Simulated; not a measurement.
# Cr2O6Ba2, PBEsol +U: a self-consistent calculation at fixed positions

Program: an electronic-structure code (development build), plane waves with its own PAW datasets. The cell is a known structure type with other elements put in, at an estimated volume. It was generated, and needn't be a real material.

## Input

Lengths are in Å, energies in eV and positions fractional. Keys for the starting density, mixing and convergence are left out.

```yaml
crystal:
  lattice:
    - [0.0, 3.86029146, 3.86029146]
    - [3.86029146, 0.0, 3.86029146]
    - [3.86029146, 3.86029146, 0.0]
  atoms:
    - { symbol: Cr, position: [0.0, 0.0, 0.0], spin: 2.0 }
    - { symbol: Cr, position: [0.5, 0.5, 0.5], spin: 2.0 }
    - { symbol: O, position: [0.75, 0.25, 0.25] }
    - { symbol: O, position: [0.25, 0.75, 0.75] }
    - { symbol: O, position: [0.25, 0.75, 0.25] }
    - { symbol: O, position: [0.75, 0.25, 0.75] }
    - { symbol: O, position: [0.25, 0.25, 0.75] }
    - { symbol: O, position: [0.75, 0.75, 0.25] }
    - { symbol: Ba, position: [0.25, 0.25, 0.25] }
    - { symbol: Ba, position: [0.75, 0.75, 0.75] }
kpoints:
  mp_grid: { grid: [4, 4, 4], shift: [0.0, 0.0, 0.0] }
magnetization:
  spin_polarized: true
scf:
  occupations: { method: gaussian, width: 0.0883 }
hamiltonian:
  pseudopotentials: { kind: paw }
  xc: pbesol
  hubbard:
    projectors: all-electron-ortho-atomic
    sites: [{ species: Cr, l: d, u_eff: 6.07 }]
basis:
  ecutwfc: 420
```

## Result

- Free energy: -21787.2618 eV per cell, -2178.7262 eV per atom (its zero depends on the PAW datasets)
- Energy extrapolated to zero smearing: -21787.2441 eV per cell
- Valence electrons: 84
- k-points at the start of the run: 8
- Spin: collinear
- Total spin moment of the cell: about 4.0 μB

Electrons near each atom are the smooth valence density's integral over a sphere (radii in Å: Cr 1.40, O 0.95, Ba 1.40). The spheres may overlap, only waves up to 11 Å⁻¹ are summed, and the values aren't ionic charges. The spin moments are the program's own, from other spheres that don't overlap.

| Atom | Electrons | Spin moment, μB |
|---|---|---|
| Cr 1 | 14.50 | 2.17 |
| Cr 2 | 14.50 | 2.17 |
| O 3 | 5.71 | -0.20 |
| O 4 | 5.71 | -0.20 |
| O 5 | 5.71 | -0.20 |
| O 6 | 5.71 | -0.20 |
| O 7 | 5.71 | -0.20 |
| O 8 | 5.71 | -0.20 |
| Ba 9 | 7.51 | -0.02 |
| Ba 10 | 7.51 | -0.02 |

Long-wave Fourier components of the smooth valence density, as the integral over the cell of the density times exp(-iG·r), in electrons:

| h k l | d, Å | Re | Im |
|---|---|---|---|
| 0 1 1 | 3.860 | 21.1 | 0.00 |
| 1 0 1 | 3.860 | 21.1 | 0.00 |
| 1 1 0 | 3.860 | 21.1 | 0.00 |
| 1 -1 0 | 2.730 | 14.5 | 0.00 |
| 0 1 -1 | 2.730 | 14.5 | 0.00 |
| 1 0 -1 | 2.730 | 14.5 | 0.00 |
| 1 2 1 | 2.730 | 14.5 | 0.00 |
| 2 1 1 | 2.730 | 14.5 | 0.00 |
| 1 1 2 | 2.730 | 14.5 | 0.00 |
| 0 2 0 | 2.229 | -9.29 | 0.00 |
| 2 0 0 | 2.229 | -9.29 | 0.00 |
| 0 0 2 | 2.229 | -9.29 | 0.00 |
| 2 2 2 | 2.229 | -9.29 | 0.00 |
| 0 2 2 | 1.930 | 31.2 | 0.00 |

This state isn't known to be the ground state.
